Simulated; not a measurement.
# Y3Ga3Mg3Ge, a composed functional: a self-consistent calculation at fixed positions

Program: an electronic-structure code (development build), plane waves with its own PAW datasets. The cell is a crystal's, with a point defect. It was generated, and needn't be a real material.

## Input

Lengths are in Å, energies in eV and positions fractional. Keys for the starting density, mixing and convergence are left out.

```yaml
crystal:
  lattice:
    - [3.666865, 6.580633, 0.010282]
    - [-3.733092, 6.618869, -0.050443]
    - [0.036929, -0.014101, 4.55266]
  atoms:
    - { symbol: "Y", position: [0.56834, 0.431967, 0.49248] }
    - { symbol: "Y", position: [0.424577, 0.002138, 0.487888] }
    - { symbol: "Y", position: [0.997426, 0.57571, 0.495673] }
    - { symbol: Ga, position: [0.334116, 0.33796, 0.992487] }
    - { symbol: Ga, position: [0.661861, 0.666907, 0.006103] }
    - { symbol: Ga, position: [0.992373, 0.007031, 0.508562] }
    - { symbol: Mg, position: [0.243845, 0.746977, 0.007755] }
    - { symbol: Mg, position: [0.754244, 0.999006, 0.014835] }
    - { symbol: Mg, position: [0.997957, 0.235879, 0.997626] }
    - { symbol: Ge, position: [0.269059, 0.765503, 0.503825] }
kpoints:
  mp_grid: { grid: [3, 3, 4], shift: [0.0, 0.0, 0.0] }
magnetization:
  spin_polarized: false
scf:
  occupations: { method: tetrahedron }
  lower_state_search: "off"
hamiltonian:
  pseudopotentials: { kind: paw }
  xc: { exchange: rpbe, correlation: lda }
basis:
  ecutwfc: 420
```

## Result

- Free energy: -33319.1547 eV per cell, -3331.9155 eV per atom (its zero depends on the PAW datasets)
- Valence electrons: 116
- k-points at the start of the run: 19
- Spin: not polarised

Electrons near each atom are the smooth valence density's integral over a sphere (radii in Å: Y 1.40, Ga 1.40, Mg 1.40, Ge 1.40). The spheres may overlap, only waves up to 11 Å⁻¹ are summed, and the values aren't ionic charges.

| Atom | Electrons |
|---|---|
| Y 1 | 9.07 |
| Y 2 | 8.93 |
| Y 3 | 8.85 |
| Ga 4 | 12.06 |
| Ga 5 | 12.02 |
| Ga 6 | 12.74 |
| Mg 7 | 9.34 |
| Mg 8 | 8.91 |
| Mg 9 | 8.91 |
| Ge 10 | 14.18 |

Long-wave Fourier components of the smooth valence density, as its integral over the cell times exp(-iG·r), in electrons:

| h k l | d, Å | Re | Im |
|---|---|---|---|
| 1 1 0 | 6.599 | 16.1 | -2.14 |
| 0 1 0 | 6.482 | 3.27 | 12.7 |
| 1 0 0 | 6.426 | 0.37 | -12.4 |
| 0 0 1 | 4.552 | 1.20 | -1.25 |
| 1 2 0 | 3.799 | 17.9 | 12.9 |
| 2 1 0 | 3.765 | 12.9 | -13.9 |
| 1 1 -1 | 3.758 | -16.8 | 2.18 |
| 0 1 -1 | 3.756 | -9.08 | -10.2 |
| 1 1 1 | 3.737 | -16.8 | 3.56 |
| 1 0 1 | 3.734 | -4.52 | 11.6 |
| 1 -1 0 | 3.700 | 5.52 | 6.27 |
| 0 1 1 | 3.696 | -7.11 | -10.7 |
| 1 0 -1 | 3.695 | -6.97 | 9.34 |
| 2 2 0 | 3.300 | 13.9 | -4.57 |

This state isn't known to be the ground state.
